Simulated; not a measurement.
# Pd4Ga4, PBE0: a self-consistent calculation at fixed positions

Program: an electronic-structure code (development build), plane waves with its own PAW datasets. The cell is strained, with displaced atoms. It was generated, and needn't be a real material.

## Input

Lengths are in Å, energies in eV and positions fractional. Keys for the starting density, mixing and convergence are left out.

```yaml
crystal:
  lattice:
    - [4.898944, 0.061536, -0.011808]
    - [0.061536, 4.905706, 0.046458]
    - [-0.011808, 0.046458, 4.804829]
  atoms:
    - { symbol: Pd, position: [0.380929, 0.382396, 0.397428] }
    - { symbol: Pd, position: [0.108626, 0.617919, 0.888554] }
    - { symbol: Pd, position: [0.882051, 0.113838, 0.597217] }
    - { symbol: Pd, position: [0.616441, 0.902183, 0.104509] }
    - { symbol: Ga, position: [0.085901, 0.091225, 0.0918] }
    - { symbol: Ga, position: [0.408893, 0.903324, 0.601309] }
    - { symbol: Ga, position: [0.612615, 0.406299, 0.909678] }
    - { symbol: Ga, position: [0.91976, 0.591967, 0.403011] }
kpoints:
  mp_grid: { grid: [2, 2, 2], shift: [0, 0, 0] }
magnetization:
  spin_polarized: false
scf:
  occupations: { method: fermi_dirac, width: 0.0573 }
hamiltonian:
  pseudopotentials: { kind: paw }
  xc: pbe0
basis:
  ecutwfc: 420
```

## Result

The hybrid ran on the mesh above. Its free energy and density were then corrected to a 4×4×4 mesh, by adding the change that a PBE run showed between the two meshes.

- Free energy: -43038.9857 eV per cell, -5379.8732 eV per atom (its zero depends on the PAW datasets)
- Valence electrons: 124
- k-points at the start of the run: 8
- Spin: not polarised

Electrons near each atom are the smooth valence density's integral over a sphere (radii in Å: Pd 1.40, Ga 1.40). The spheres may overlap, only waves up to 11 Å⁻¹ are summed, and the values aren't ionic charges.

| Atom | Electrons |
|---|---|
| Pd 1 | 17.55 |
| Pd 2 | 17.57 |
| Pd 3 | 17.61 |
| Pd 4 | 17.58 |
| Ga 5 | 12.26 |
| Ga 6 | 12.26 |
| Ga 7 | 12.23 |
| Ga 8 | 12.30 |

Long-wave Fourier components of the smooth valence density, as the integral over the cell of the density times exp(-iG·r), in electrons:

| h k l | d, Å | Re | Im |
|---|---|---|---|
| 0 1 0 | 4.904 | 1.35 | -0.98 |
| 1 0 0 | 4.898 | 2.03 | 1.34 |
| 0 0 1 | 4.804 | -0.32 | 0.26 |
| 1 1 0 | 3.510 | -0.19 | 9.48 |
| 0 1 1 | 3.465 | -0.67 | 8.07 |
| 1 0 -1 | 3.439 | 0.23 | -3.19 |
| 1 -1 0 | 3.423 | -3.30 | 7.43 |
| 1 0 1 | 3.421 | 0.09 | 7.18 |
| 0 1 -1 | 3.399 | 2.66 | 9.17 |
| 1 1 1 | 2.848 | 2.28 | 16.1 |
| 1 1 -1 | 2.821 | -0.98 | -18.2 |
| 1 -1 -1 | 2.810 | -1.37 | 16.1 |
| 1 -1 1 | 2.765 | 0.43 | -19.4 |
| 0 2 0 | 2.452 | 18.7 | -0.18 |

This state isn't known to be the ground state.
